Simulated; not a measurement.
# Sc2B4, PBE: a self-consistent calculation at fixed positions

Program: an electronic-structure code (development build), plane waves with its own PAW datasets. The cell is a known structure type with other elements put in, then strained and with its atoms displaced. It was generated, and needn't be a real material.

## Input

Lengths are in Å, energies in eV and positions fractional. Keys for the starting density, mixing and convergence are left out.

```yaml
crystal:
  lattice:
    - [0.015707, 3.164713, 3.203013]
    - [3.171593, 0.017126, 3.201595]
    - [3.142983, 3.134686, 0.045735]
  atoms:
    - { symbol: Sc, position: [0.985232, 0.959231, 0.06384] }
    - { symbol: Sc, position: [0.238066, 0.218267, 0.265896] }
    - { symbol: B, position: [0.628536, 0.633113, 0.598436] }
    - { symbol: B, position: [0.10469, 0.654495, 0.615722] }
    - { symbol: B, position: [0.56876, 0.638642, 0.1984] }
    - { symbol: B, position: [0.64727, 0.134153, 0.632224] }
kpoints:
  mp_grid: { grid: [5, 5, 5], shift: [0.0, 0.0, 0.0] }
magnetization:
  spin_polarized: false
scf:
  occupations: { method: fermi_dirac }
  lower_state_search: "off"
hamiltonian:
  pseudopotentials: { kind: paw }
  xc: pbe
basis:
  ecutwfc: 420
```

## Result

- Free energy: -4894.1735 eV per cell, -815.6956 eV per atom (its zero depends on the PAW datasets)
- Energy extrapolated to zero smearing: -4894.1519 eV per cell
- Valence electrons: 34
- k-points at the start of the run: 63
- Spin: not polarised

Electrons near each atom are the smooth valence density's integral over a sphere (radii in Å: Sc 1.40, B 1.15). The spheres may overlap, only waves up to 11 Å⁻¹ are summed, and the values aren't ionic charges.

| Atom | Electrons |
|---|---|
| Sc 1 | 10.08 |
| Sc 2 | 10.08 |
| B 3 | 2.74 |
| B 4 | 2.74 |
| B 5 | 2.80 |
| B 6 | 2.68 |

Long-wave Fourier components of the smooth valence density, as its integral over the cell times exp(-iG·r), in electrons:

| h k l | d, Å | Re | Im |
|---|---|---|---|
| 1 1 1 | 3.675 | 3.02 | 5.18 |
| 1 0 0 | 3.651 | 5.48 | -4.37 |
| 0 1 0 | 3.648 | 6.58 | -2.53 |
| 0 0 1 | 3.605 | 2.69 | -8.47 |
| 1 1 0 | 3.179 | 0.51 | 0.50 |
| 0 1 1 | 3.149 | 0.89 | -1.88 |
| 1 0 1 | 3.141 | -0.53 | -1.87 |
| 1 2 1 | 2.253 | 8.98 | 2.58 |
| 2 1 1 | 2.251 | 9.17 | 1.07 |
| 1 -1 0 | 2.229 | 9.14 | -1.19 |
| 1 0 -1 | 2.222 | 8.79 | 2.22 |
| 1 1 2 | 2.219 | 8.86 | -1.58 |
| 0 1 -1 | 2.218 | 8.01 | 3.65 |
| 2 2 1 | 1.928 | 5.73 | -3.09 |

This state isn't known to be the ground state.
